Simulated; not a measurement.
# Si4H4Eu2, r2SCAN: a self-consistent calculation at fixed positions

Program: an electronic-structure code (development build), plane waves with its own PAW datasets. The cell is a known structure type with other elements put in, at an estimated volume. It was generated, and needn't be a real material.

## Input

Lengths are in Å, energies in eV and positions fractional. Keys for the starting density, mixing and convergence are left out.

```yaml
crystal:
  lattice:
    - [4.38988511, 7.60349663, 0.0]
    - [-2.19494255, 3.80174832, 0.0]
    - [0.0, 0.0, 4.69545317]
  atoms:
    - { symbol: Si, position: [0.16665, 0.3334, 0.4656] }
    - { symbol: Si, position: [0.66665, 0.3334, 0.4656] }
    - { symbol: Si, position: [0.33335, 0.6666, 0.5344] }
    - { symbol: Si, position: [0.83335, 0.6666, 0.5344] }
    - { symbol: H, position: [0.16665, 0.3334, 0.1067] }
    - { symbol: H, position: [0.66665, 0.3334, 0.1067] }
    - { symbol: H, position: [0.33335, 0.6666, 0.8933] }
    - { symbol: H, position: [0.83335, 0.6666, 0.8933] }
    - { symbol: Eu, position: [0.0, 0.0, 0.0], spin: 7.0 }
    - { symbol: Eu, position: [0.5, 0.0, 0.0], spin: 7.0 }
kpoints:
  mp_grid: { grid: [3, 5, 4], shift: [0.5, 0.5, 0.0] }
magnetization:
  spin_polarized: true
scf:
  occupations: { method: fermi_dirac }
hamiltonian:
  pseudopotentials: { kind: paw }
  xc: r2scan
basis:
  ecutwfc: 500
```

## Result

- Free energy: -20181.9645 eV per cell, -2018.1964 eV per atom (its zero depends on the PAW datasets)
- Energy extrapolated to zero smearing: -20181.9148 eV per cell
- Valence electrons: 54
- k-points at the start of the run: 31
- Spin: collinear
- Total spin moment of the cell: about 14.4 μB

Electrons near each atom are the smooth valence density's integral over a sphere (radii in Å: Si 1.40, H 0.66, Eu 1.40). The spheres may overlap, only waves up to 11 Å⁻¹ are summed, and the values aren't ionic charges. The spin moments are the program's own, from other spheres that don't overlap.

| Atom | Electrons | Spin moment, μB |
|---|---|---|
| Si 1 | 3.34 | 0.01 |
| Si 2 | 3.34 | 0.01 |
| Si 3 | 3.34 | 0.01 |
| Si 4 | 3.34 | 0.01 |
| H 5 | 0.67 | 0.00 |
| H 6 | 0.67 | 0.00 |
| H 7 | 0.67 | 0.00 |
| H 8 | 0.67 | 0.00 |
| Eu 9 | 14.79 | 6.74 |
| Eu 10 | 14.79 | 6.74 |

Long-wave Fourier components of the smooth valence density, as its integral over the cell times exp(-iG·r), in electrons:

| h k l | d, Å | Re | Im |
|---|---|---|---|
| 0 0 1 | 4.696 | 19.1 | 0.00 |
| 0 1 0 | 3.802 | 18.1 | 0.00 |
| 2 0 0 | 3.802 | 18.0 | 0.00 |
| 2 1 0 | 3.802 | 18.1 | 0.00 |
| 0 1 1 | 2.955 | 18.0 | 0.00 |
| 0 1 -1 | 2.955 | 22.1 | 0.00 |
| 2 0 1 | 2.955 | 18.0 | 0.00 |
| 2 0 -1 | 2.955 | 22.1 | 0.00 |
| 2 1 1 | 2.955 | 22.1 | 0.00 |
| 2 1 -1 | 2.955 | 18.0 | 0.00 |
| 0 0 2 | 2.348 | 17.1 | 0.00 |
| 2 -1 0 | 2.195 | 16.7 | 0.00 |
| 2 2 0 | 2.195 | 16.7 | 0.00 |
| 4 1 0 | 2.195 | 16.7 | 0.00 |

This state isn't known to be the ground state.
